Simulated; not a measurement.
# F8Ag2Na2, r2SCAN: a self-consistent calculation at fixed positions

Program: an electronic-structure code (development build), plane waves with its own PAW datasets. The cell is strained, with displaced atoms. It was generated, and needn't be a real material.

## Input

Lengths are in Å, energies in eV and positions fractional. Keys for the starting density, mixing and convergence are left out.

```yaml
crystal:
  lattice:
    - [-0.115699, 5.520395, 0.009059]
    - [5.586964, -0.115699, 0.007499]
    - [2.728486, 2.693714, -5.23335]
  atoms:
    - { symbol: F, position: [0.783462, 0.276919, 0.76098] }
    - { symbol: F, position: [0.298445, 0.463676, 0.754899] }
    - { symbol: F, position: [0.485344, 0.972268, 0.716343] }
    - { symbol: F, position: [0.930463, 0.808748, 0.750778] }
    - { symbol: F, position: [0.689177, 0.522431, 0.279268] }
    - { symbol: F, position: [0.211607, 0.717766, 0.21863] }
    - { symbol: F, position: [0.05557, 0.165172, 0.290013] }
    - { symbol: F, position: [0.527919, 0.046073, 0.252724] }
    - { symbol: Ag, position: [0.461898, 0.966922, 0.049657] }
    - { symbol: Ag, position: [0.006083, 0.495748, 0.016326] }
    - { symbol: Na, position: [0.247742, 0.286232, 0.509506] }
    - { symbol: Na, position: [0.74875, 0.704631, 0.50275] }
kpoints:
  mp_grid: { grid: [4, 4, 4], shift: [0.0, 0.5, 0.0] }
magnetization:
  spin_polarized: false
scf:
  occupations: { method: fermi_dirac, width: 0.0759 }
  lower_state_search: "off"
hamiltonian:
  pseudopotentials: { kind: paw }
  xc: r2scan
basis:
  ecutwfc: 500
```

## Result

- Free energy: -24657.8506 eV per cell, -2054.8209 eV per atom (its zero depends on the PAW datasets)
- Energy extrapolated to zero smearing: -24657.8472 eV per cell
- Valence electrons: 112
- k-points at the start of the run: 32
- Spin: not polarised

Electrons near each atom are the smooth valence density's integral over a sphere (radii in Å: F 0.96, Ag 1.40, Na 1.40). The spheres may overlap, only waves up to 11 Å⁻¹ are summed, and the values aren't ionic charges.

| Atom | Electrons |
|---|---|
| F 1 | 6.71 |
| F 2 | 6.72 |
| F 3 | 6.66 |
| F 4 | 6.61 |
| F 5 | 6.71 |
| F 6 | 7.14 |
| F 7 | 6.64 |
| F 8 | 6.85 |
| Ag 9 | 20.13 |
| Ag 10 | 18.19 |
| Na 11 | 8.32 |
| Na 12 | 8.33 |

Long-wave Fourier components of the smooth valence density, as the integral over the cell of the density times exp(-iG·r), in electrons:

| h k l | d, Å | Re | Im |
|---|---|---|---|
| 0 0 1 | 5.242 | 13.2 | -5.46 |
| 0 1 0 | 4.934 | -1.09 | 1.74 |
| 0 1 1 | 4.922 | 3.06 | 0.74 |
| 1 0 0 | 4.889 | -1.86 | -3.25 |
| 1 0 1 | 4.875 | -2.64 | -2.20 |
| 1 -1 0 | 4.009 | -24.1 | -0.34 |
| 1 1 1 | 3.845 | -26.8 | 0.69 |
| 1 -1 -1 | 3.185 | -36.0 | -4.88 |
| 1 -1 1 | 3.183 | -43.8 | 6.30 |
| 1 1 0 | 3.107 | -35.0 | -4.41 |
| 1 1 2 | 3.094 | -35.1 | 4.76 |
| 0 1 -1 | 2.966 | -0.29 | 6.79 |
| 0 1 2 | 2.958 | -1.80 | -4.60 |
| 1 0 -1 | 2.957 | 5.14 | -7.10 |

This state isn't known to be the ground state.
